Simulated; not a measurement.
# Be8B2, r2SCAN: a self-consistent calculation at fixed positions

Program: an electronic-structure code (development build), plane waves with its own PAW datasets. The cell is a slab in vacuum. It was generated, and needn't be a real material.

## Input

Lengths are in Å, energies in eV and positions fractional. Keys for the starting density, mixing and convergence are left out.

```yaml
crystal:
  lattice:
    - [3.418617, 0.0, 0.0]
    - [-0.036428, 7.148895, 0.0]
    - [0.0, 0.0, 12.683441]
  atoms:
    - { symbol: Be, position: [0.960715, 0.002787, 0.20602] }
    - { symbol: Be, position: [0.463412, 0.01676, 0.060817] }
    - { symbol: Be, position: [0.498775, 0.488452, 0.208051] }
    - { symbol: Be, position: [0.996855, 0.504388, 0.068631] }
    - { symbol: B, position: [0.50725, 0.166246, 0.200046] }
    - { symbol: B, position: [0.012085, 0.848802, 0.072447] }
    - { symbol: Be, position: [0.035271, 0.290097, 0.205273] }
    - { symbol: Be, position: [0.498119, 0.296644, 0.072329] }
    - { symbol: Be, position: [0.500857, 0.724052, 0.07262] }
    - { symbol: Be, position: [0.998629, 0.704685, 0.1981] }
kpoints:
  mp_grid: { grid: [5, 3, 1], shift: [0.5, 0.0, 0.0] }
magnetization:
  spin_polarized: false
scf:
  occupations: { method: fermi_dirac }
  lower_state_search: "off"
hamiltonian:
  pseudopotentials: { kind: paw }
  xc: r2scan
basis:
  ecutwfc: 500
```

## Result

- Free energy: -1052.4626 eV per cell, -105.2463 eV per atom (its zero depends on the PAW datasets)
- Energy extrapolated to zero smearing: -1052.4281 eV per cell
- Valence electrons: 22
- k-points at the start of the run: 8
- Spin: not polarised

Electrons near each atom are the smooth valence density's integral over a sphere (radii in Å: Be 1.31, B 1.15). The spheres may overlap, only waves up to 11 Å⁻¹ are summed, and the values aren't ionic charges.

| Atom | Electrons |
|---|---|
| Be 1 | 2.07 |
| Be 2 | 2.05 |
| Be 3 | 1.88 |
| Be 4 | 1.82 |
| B 5 | 2.94 |
| B 6 | 2.90 |
| Be 7 | 2.31 |
| Be 8 | 2.10 |
| Be 9 | 2.23 |
| Be 10 | 2.02 |

Long-wave Fourier components of the smooth valence density, as its integral over the cell times exp(-iG·r), in electrons:

| h k l | d, Å | Re | Im |
|---|---|---|---|
| 0 0 1 | 12.683 | 12.4 | -14.3 |
| 0 1 0 | 7.149 | 1.31 | -0.40 |
| 0 0 2 | 6.342 | -1.66 | -11.5 |
| 0 1 1 | 6.228 | -0.49 | 0.41 |
| 0 1 -1 | 6.228 | 2.34 | 1.91 |
| 0 1 2 | 4.744 | 0.49 | 2.06 |
| 0 1 -2 | 4.744 | -0.12 | 3.72 |
| 0 0 3 | 4.228 | -3.66 | -2.33 |
| 0 1 3 | 3.639 | 2.46 | 1.20 |
| 0 1 -3 | 3.639 | -2.65 | 1.93 |
| 0 2 0 | 3.574 | -1.19 | 0.18 |
| 0 2 1 | 3.440 | -1.45 | 2.06 |
| 0 2 -1 | 3.440 | 0.14 | 0.25 |
| 1 0 0 | 3.419 | -0.05 | -0.23 |

This state isn't known to be the ground state.
